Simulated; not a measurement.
# BaB6, r2SCAN: a self-consistent calculation at fixed positions

Program: an electronic-structure code (development build), plane waves with its own PAW datasets. The cell is disordered. It was generated, and needn't be a real material.

## Input

Lengths are in Å, energies in eV and positions fractional. Keys for the starting density, mixing and convergence are left out.

```yaml
crystal:
  lattice:
    - [4.462049, 0.23676, 0.012993]
    - [0.231711, 4.81793, -0.051086]
    - [0.821544, -0.708738, 3.981798]
  atoms:
    - { symbol: Ba, position: [0.026486, 0.481482, 0.094927] }
    - { symbol: B, position: [0.155206, 0.919832, 0.775709] }
    - { symbol: B, position: [0.161784, 0.007925, 0.344671] }
    - { symbol: B, position: [0.481698, 0.41969, 0.502135] }
    - { symbol: B, position: [0.552549, 0.746366, 0.807817] }
    - { symbol: B, position: [0.571356, 0.068769, 0.15469] }
    - { symbol: B, position: [0.658434, 0.124969, 0.697314] }
kpoints:
  mp_grid: { grid: [4, 4, 5], shift: [0.0, 0.5, 0.5] }
magnetization:
  spin_polarized: false
scf:
  occupations: { method: fermi_dirac }
  lower_state_search: "off"
hamiltonian:
  pseudopotentials: { kind: paw }
  xc: r2scan
basis:
  ecutwfc: 500
```

## Result

- Free energy: -6894.7513 eV per cell, -984.9645 eV per atom (its zero depends on the PAW datasets)
- Energy extrapolated to zero smearing: -6894.7046 eV per cell
- Valence electrons: 28
- k-points at the start of the run: 40
- Spin: not polarised

Electrons near each atom are the smooth valence density's integral over a sphere (radii in Å: Ba 1.40, B 1.15). The spheres may overlap, only waves up to 11 Å⁻¹ are summed, and the values aren't ionic charges.

| Atom | Electrons |
|---|---|
| Ba 1 | 7.61 |
| B 2 | 2.56 |
| B 3 | 2.57 |
| B 4 | 2.65 |
| B 5 | 2.70 |
| B 6 | 2.71 |
| B 7 | 2.58 |

Long-wave Fourier components of the smooth valence density, as its integral over the cell times exp(-iG·r), in electrons:

| h k l | d, Å | Re | Im |
|---|---|---|---|
| 0 1 0 | 4.706 | -0.69 | -1.10 |
| 1 0 0 | 4.342 | 0.95 | -1.37 |
| 0 0 1 | 3.971 | 2.84 | -0.69 |
| 1 1 0 | 3.438 | -1.95 | 0.24 |
| 0 1 -1 | 3.379 | -0.25 | -1.21 |
| 1 0 1 | 3.304 | 2.21 | -2.83 |
| 1 -1 0 | 2.991 | -3.30 | -0.49 |
| 1 -1 1 | 2.781 | -4.36 | 3.20 |
| 0 1 1 | 2.778 | -3.05 | 2.24 |
| 1 0 -1 | 2.660 | 3.21 | 2.33 |
| 1 1 1 | 2.633 | -3.24 | 2.20 |
| 1 1 -1 | 2.566 | -3.79 | -2.51 |
| 0 2 0 | 2.353 | 2.98 | 0.37 |
| 0 2 -1 | 2.225 | 0.83 | 1.74 |

This state isn't known to be the ground state.
